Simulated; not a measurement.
# Rh4Tb2, PBE: a self-consistent calculation at fixed positions

Program: an electronic-structure code (development build), plane waves with its own PAW datasets. The cell matches entry 1537881 of the Crystallography Open Database, at 1.034 times its volume per atom.

## Input

Lengths are in Å, energies in eV and positions fractional. Keys for the starting density, mixing and convergence are left out.

```yaml
crystal:
  lattice:
    - [0.0, 3.787439, 3.787439]
    - [3.787439, 0.0, 3.787439]
    - [3.787439, 3.787439, 0.0]
  atoms:
    - { symbol: Rh, position: [0.625, 0.625, 0.625] }
    - { symbol: Rh, position: [0.125, 0.625, 0.625] }
    - { symbol: Rh, position: [0.625, 0.625, 0.125] }
    - { symbol: Rh, position: [0.625, 0.125, 0.625] }
    - { symbol: Tb, position: [0.0, 0.0, 0.0] }
    - { symbol: Tb, position: [0.25, 0.25, 0.25] }
kpoints:
  mp_grid: { grid: [4, 4, 4], shift: [0.0, 0.0, 0.0] }
magnetization:
  spin_polarized: false
scf:
  occupations: { method: fermi_dirac }
  lower_state_search: "off"
hamiltonian:
  pseudopotentials: { kind: paw }
  xc: pbe
basis:
  ecutwfc: 420
```

## Result

- Free energy: -45492.8179 eV per cell, -7582.1363 eV per atom (its zero depends on the PAW datasets)
- Energy extrapolated to zero smearing: -45491.9847 eV per cell
- Valence electrons: 106
- k-points at the start of the run: 8
- Spin: not polarised

Electrons near each atom are the smooth valence density's integral over a sphere (radii in Å: Rh 1.40, Tb 1.40). The spheres may overlap, only waves up to 11 Å⁻¹ are summed, and the values aren't ionic charges.

| Atom | Electrons |
|---|---|
| Rh 1 | 16.34 |
| Rh 2 | 16.34 |
| Rh 3 | 16.34 |
| Rh 4 | 16.34 |
| Tb 5 | 16.94 |
| Tb 6 | 16.94 |

Long-wave Fourier components of the smooth valence density, as its integral over the cell times exp(-iG·r), in electrons:

| h k l | d, Å | Re | Im |
|---|---|---|---|
| 0 0 1 | 4.373 | -4.53 | 4.53 |
| 0 1 0 | 4.373 | -4.53 | 4.53 |
| 1 0 0 | 4.373 | -4.53 | 4.53 |
| 1 1 1 | 4.373 | -4.53 | -4.53 |
| 1 2 1 | 2.678 | 21.1 | 0.00 |
| 2 1 1 | 2.678 | 21.1 | 0.00 |
| 0 1 -1 | 2.678 | 21.1 | 0.00 |
| 1 0 -1 | 2.678 | 21.1 | 0.00 |
| 1 1 2 | 2.678 | 21.1 | 0.00 |
| 1 -1 0 | 2.678 | 21.1 | 0.00 |
| 0 1 2 | 2.284 | 20.4 | 20.4 |
| 0 2 1 | 2.284 | 20.4 | 20.4 |
| 1 0 2 | 2.284 | 20.4 | 20.4 |
| 1 1 -1 | 2.284 | 20.4 | -20.4 |

This state isn't known to be the ground state.
